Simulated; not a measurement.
# Na2P2Hg, r2SCAN: a self-consistent calculation at fixed positions

Program: an electronic-structure code (development build), plane waves with its own PAW datasets. The cell is a known structure type with other elements put in, then strained and with its atoms displaced. It was generated, and needn't be a real material.

## Input

Lengths are in Å, energies in eV and positions fractional. Keys for the starting density, mixing and convergence are left out.

```yaml
crystal:
  lattice:
    - [0.051038, 3.775019, 0.020173]
    - [3.712261, 0.051038, 0.052072]
    - [1.780191, 1.873723, -7.227852]
  atoms:
    - { symbol: Na, position: [0.320068, 0.3057, 0.361799] }
    - { symbol: Na, position: [0.684347, 0.676329, 0.639614] }
    - { symbol: P, position: [0.16274, 0.158828, 0.691176] }
    - { symbol: P, position: [0.850913, 0.838498, 0.30268] }
    - { symbol: Hg, position: [0.007275, 0.974515, 0.997495] }
kpoints:
  mp_grid: { grid: [5, 5, 3], shift: [0.0, 0.0, 0.0] }
magnetization:
  spin_polarized: false
scf:
  occupations: { method: tetrahedron }
  lower_state_search: "off"
hamiltonian:
  pseudopotentials: { kind: paw }
  xc: r2scan
basis:
  ecutwfc: 500
```

## Result

- Free energy: -18321.9854 eV per cell, -3664.3971 eV per atom (its zero depends on the PAW datasets)
- Valence electrons: 48
- k-points at the start of the run: 38
- Spin: not polarised

Electrons near each atom are the smooth valence density's integral over a sphere (radii in Å: Na 1.40, P 1.39, Hg 1.40). The spheres may overlap, only waves up to 11 Å⁻¹ are summed, and the values aren't ionic charges.

| Atom | Electrons |
|---|---|
| Na 1 | 8.63 |
| Na 2 | 8.61 |
| P 3 | 4.66 |
| P 4 | 4.66 |
| Hg 5 | 18.94 |

Long-wave Fourier components of the smooth valence density, as its integral over the cell times exp(-iG·r), in electrons:

| h k l | d, Å | Re | Im |
|---|---|---|---|
| 0 0 1 | 7.262 | 4.51 | 0.28 |
| 1 0 0 | 3.662 | 11.3 | -0.70 |
| 1 0 1 | 3.643 | 11.2 | -0.39 |
| 0 0 2 | 3.631 | 7.87 | 0.31 |
| 0 1 0 | 3.619 | 11.2 | 1.98 |
| 0 1 1 | 3.571 | 10.6 | 2.24 |
| 1 0 -1 | 2.991 | 21.8 | -0.67 |
| 0 1 -1 | 2.985 | 21.5 | 2.60 |
| 1 0 2 | 2.962 | 21.8 | -0.45 |
| 0 1 2 | 2.906 | 21.5 | 2.77 |
| 1 1 1 | 2.682 | 26.4 | 1.91 |
| 1 -1 0 | 2.611 | 25.6 | -3.25 |
| 1 1 0 | 2.539 | 1.36 | 0.89 |
| 1 1 2 | 2.494 | 2.23 | 1.26 |

This state isn't known to be the ground state.
